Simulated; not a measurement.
# O4Cl2Cd2Bi2Sc2Ge2Au2, PBEsol: a self-consistent calculation at fixed positions

Program: an electronic-structure code (development build), plane waves with its own PAW datasets. The cell is a stack of two films. It was generated, and needn't be a real material.

## Input

Lengths are in Å, energies in eV and positions fractional. Keys for the starting density, mixing and convergence are left out.

```yaml
crystal:
  lattice:
    - [4.201936, -0.058955, -0.019938]
    - [-0.090061, 6.281964, 0.02368]
    - [-0.055616, 0.043241, 12.251248]
  atoms:
    - { symbol: O, position: [0.459608, 0.385478, 0.087357] }
    - { symbol: O, position: [0.961288, 0.287553, 0.251237] }
    - { symbol: O, position: [0.464494, 0.271913, 0.395683] }
    - { symbol: O, position: [0.957296, 0.106069, 0.518536] }
    - { symbol: Cl, position: [0.96537, 0.927256, 0.060852] }
    - { symbol: Cl, position: [0.470402, 0.741316, 0.273905] }
    - { symbol: Cd, position: [0.973033, 0.526752, 0.106879] }
    - { symbol: Cd, position: [0.467932, 0.166537, 0.215021] }
    - { symbol: Bi, position: [0.460044, 0.023777, 0.514787] }
    - { symbol: Bi, position: [0.951996, 0.440068, 0.40538] }
    - { symbol: Sc, position: [0.506966, 0.249786, 0.670363] }
    - { symbol: Sc, position: [0.526373, 0.760774, 0.672544] }
    - { symbol: Ge, position: [0.998882, 0.547778, 0.791892] }
    - { symbol: Ge, position: [0.483689, 0.071591, 0.89748] }
    - { symbol: Au, position: [0.030735, 0.944945, 0.781651] }
    - { symbol: Au, position: [0.496349, 0.450601, 0.893173] }
kpoints:
  mp_grid: { grid: [4, 3, 2], shift: [0.5, 0.0, 0.0] }
magnetization:
  spin_polarized: false
scf:
  occupations: { method: fermi_dirac }
  lower_state_search: "off"
hamiltonian:
  pseudopotentials: { kind: paw }
  xc: pbesol
basis:
  ecutwfc: 420
```

## Result

- Free energy: -83957.2356 eV per cell, -5247.3272 eV per atom (its zero depends on the PAW datasets)
- Energy extrapolated to zero smearing: -83957.1071 eV per cell
- Valence electrons: 196
- k-points at the start of the run: 12
- Spin: not polarised

Electrons near each atom are the smooth valence density's integral over a sphere (radii in Å: O 0.95, Cl 1.28, Cd 1.40, Bi 1.40, Sc 1.40, Ge 1.40, Au 1.40). The spheres may overlap, only waves up to 11 Å⁻¹ are summed, and the values aren't ionic charges.

| Atom | Electrons |
|---|---|
| O 1 | 5.53 |
| O 2 | 5.60 |
| O 3 | 5.62 |
| O 4 | 5.61 |
| Cl 5 | 6.13 |
| Cl 6 | 6.14 |
| Cd 7 | 18.60 |
| Cd 8 | 18.74 |
| Bi 9 | 13.27 |
| Bi 10 | 12.68 |
| Sc 11 | 9.73 |
| Sc 12 | 9.70 |
| Ge 13 | 13.10 |
| Ge 14 | 12.84 |
| Au 15 | 18.02 |
| Au 16 | 17.95 |

Long-wave Fourier components of the smooth valence density, as its integral over the cell times exp(-iG·r), in electrons:

| h k l | d, Å | Re | Im |
|---|---|---|---|
| 0 0 1 | 12.251 | 15.6 | 10.5 |
| 0 1 0 | 6.280 | -4.88 | -29.8 |
| 0 0 2 | 6.125 | -22.3 | 6.57 |
| 0 1 1 | 5.605 | -42.0 | 18.2 |
| 0 1 -1 | 5.572 | 1.08 | -9.10 |
| 0 1 2 | 4.401 | 5.10 | -9.03 |
| 0 1 -2 | 4.369 | -8.22 | 0.92 |
| 1 0 0 | 4.200 | -16.2 | -2.30 |
| 0 0 3 | 4.083 | -33.8 | -9.89 |
| 1 0 -1 | 3.985 | 1.60 | -0.17 |
| 1 0 1 | 3.962 | 5.11 | -2.73 |
| 1 -1 0 | 3.538 | -20.5 | -36.3 |
| 1 0 -2 | 3.479 | -7.48 | 8.14 |
| 1 0 2 | 3.450 | -1.88 | -0.80 |

This state isn't known to be the ground state.
